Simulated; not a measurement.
# ZnAgF3, Hartree-Fock: a self-consistent calculation at fixed positions

Program: an electronic-structure code (development build), plane waves with its own PAW datasets. The cell matches entry 4119063 of the Crystallography Open Database, at 0.974 times its volume per atom.

## Input

Lengths are in Å, energies in eV and positions fractional. Keys for the starting density, mixing and convergence are left out.

```yaml
crystal:
  lattice:
    - [3.856256, 0.0, 0.0]
    - [0.0, 3.856256, 0.0]
    - [0.0, 0.0, 3.856256]
  atoms:
    - { symbol: Zn, position: [0.5, 0.5, 0.5] }
    - { symbol: Ag, position: [0.0, 0.0, 0.0] }
    - { symbol: F, position: [0.5, 0.5, 0.0] }
    - { symbol: F, position: [0.0, 0.5, 0.5] }
    - { symbol: F, position: [0.5, 0.0, 0.5] }
kpoints:
  mp_grid: { grid: [3, 3, 3], shift: [0, 0, 0] }
magnetization:
  spin_polarized: false
scf:
  occupations: { method: fermi_dirac, width: 0.1019 }
hamiltonian:
  pseudopotentials: { kind: paw }
  xc: hf
basis:
  ecutwfc: 420
```

## Result

The hybrid ran on the mesh above. Its free energy and density were then corrected to a 5×5×5 mesh, by adding the change that a PBE run showed between the two meshes.

- Free energy: -13215.5957 eV per cell, -2643.1191 eV per atom (its zero depends on the PAW datasets)
- Valence electrons: 52
- k-points at the start of the run: 4
- Spin: not polarised

Electrons near each atom are the smooth valence density's integral over a sphere (radii in Å: Zn 1.40, Ag 1.40, F 0.96). The spheres may overlap, only waves up to 11 Å⁻¹ are summed, and the values aren't ionic charges.

| Atom | Electrons |
|---|---|
| Zn 1 | 12.30 |
| Ag 2 | 17.68 |
| F 3 | 6.90 |
| F 4 | 6.90 |
| F 5 | 6.90 |

Long-wave Fourier components of the smooth valence density, as its integral over the cell times exp(-iG·r), in electrons:

| h k l | d, Å | Re | Im |
|---|---|---|---|
| 0 0 1 | 3.856 | -0.89 | 0.00 |
| 0 1 0 | 3.856 | -0.89 | 0.00 |
| 1 0 0 | 3.856 | -0.89 | 0.00 |
| 0 1 1 | 2.727 | 14.6 | 0.00 |
| 0 1 -1 | 2.727 | 14.6 | 0.00 |
| 1 0 1 | 2.727 | 14.6 | 0.00 |
| 1 0 -1 | 2.727 | 14.6 | 0.00 |
| 1 1 0 | 2.727 | 14.6 | 0.00 |
| 1 -1 0 | 2.727 | 14.6 | 0.00 |
| 1 1 1 | 2.226 | 16.3 | 0.00 |
| 1 1 -1 | 2.226 | 16.3 | 0.00 |
| 1 -1 1 | 2.226 | 16.3 | 0.00 |
| 1 -1 -1 | 2.226 | 16.3 | 0.00 |
| 0 0 2 | 1.928 | 26.3 | 0.00 |

This state isn't known to be the ground state.
